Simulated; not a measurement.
# AuRb2Br6, r2SCAN: a self-consistent calculation at fixed positions

Program: an electronic-structure code (development build), plane waves with its own PAW datasets. The cell is a known structure type with other elements put in, then strained and with its atoms displaced. It was generated, and needn't be a real material.

## Input

Lengths are in Å, energies in eV and positions fractional. Keys for the starting density, mixing and convergence are left out.

```yaml
crystal:
  lattice:
    - [-0.025487, 5.180696, 5.209415]
    - [5.169808, -0.130014, 5.313942]
    - [4.967838, 5.083253, 0.071956]
  atoms:
    - { symbol: Au, position: [0.011602, 0.964603, 0.011236] }
    - { symbol: Rb, position: [0.264329, 0.253537, 0.236564] }
    - { symbol: Rb, position: [0.780051, 0.74554, 0.728035] }
    - { symbol: Br, position: [0.763194, 0.249898, 0.24972] }
    - { symbol: Br, position: [0.223515, 0.789211, 0.246631] }
    - { symbol: Br, position: [0.253208, 0.768767, 0.748003] }
    - { symbol: Br, position: [0.74767, 0.261178, 0.786651] }
    - { symbol: Br, position: [0.239581, 0.213556, 0.772603] }
    - { symbol: Br, position: [0.755479, 0.772247, 0.261719] }
kpoints:
  mp_grid: { grid: [3, 3, 3], shift: [0.0, 0.5, 0.0] }
magnetization:
  spin_polarized: false
scf:
  occupations: { method: cold, width: 0.133 }
  lower_state_search: "off"
hamiltonian:
  pseudopotentials: { kind: paw }
  xc: r2scan
basis:
  ecutwfc: 500
```

## Result

- Free energy: -36484.3011 eV per cell, -4053.8112 eV per atom (its zero depends on the PAW datasets)
- Energy extrapolated to zero smearing: -36484.2978 eV per cell
- Valence electrons: 79
- k-points at the start of the run: 14
- Spin: not polarised

Electrons near each atom are the smooth valence density's integral over a sphere (radii in Å: Au 1.40, Rb 1.40, Br 1.40). The spheres may overlap, only waves up to 11 Å⁻¹ are summed, and the values aren't ionic charges.

| Atom | Electrons |
|---|---|
| Au 1 | 18.17 |
| Rb 2 | 7.45 |
| Rb 3 | 7.45 |
| Br 4 | 6.05 |
| Br 5 | 6.21 |
| Br 6 | 6.21 |
| Br 7 | 6.08 |
| Br 8 | 6.11 |
| Br 9 | 6.20 |

Long-wave Fourier components of the smooth valence density, as its integral over the cell times exp(-iG·r), in electrons:

| h k l | d, Å | Re | Im |
|---|---|---|---|
| 0 1 0 | 6.135 | 19.6 | 3.41 |
| 1 0 0 | 5.972 | 18.9 | -1.15 |
| 1 1 1 | 5.931 | 20.1 | 0.88 |
| 0 0 1 | 5.820 | 17.6 | -1.38 |
| 1 1 0 | 5.223 | 13.2 | 1.70 |
| 1 0 1 | 5.193 | 13.0 | -3.18 |
| 0 1 1 | 5.076 | 12.2 | -1.88 |
| 1 -1 0 | 3.713 | 15.5 | -7.65 |
| 1 2 1 | 3.704 | 15.6 | 2.58 |
| 0 1 -1 | 3.692 | 15.7 | 1.52 |
| 2 1 1 | 3.673 | 16.1 | -1.92 |
| 1 0 -1 | 3.580 | 15.2 | -1.58 |
| 1 1 2 | 3.552 | 15.8 | 2.57 |
| 1 2 0 | 3.188 | 9.87 | 3.91 |

This state isn't known to be the ground state.
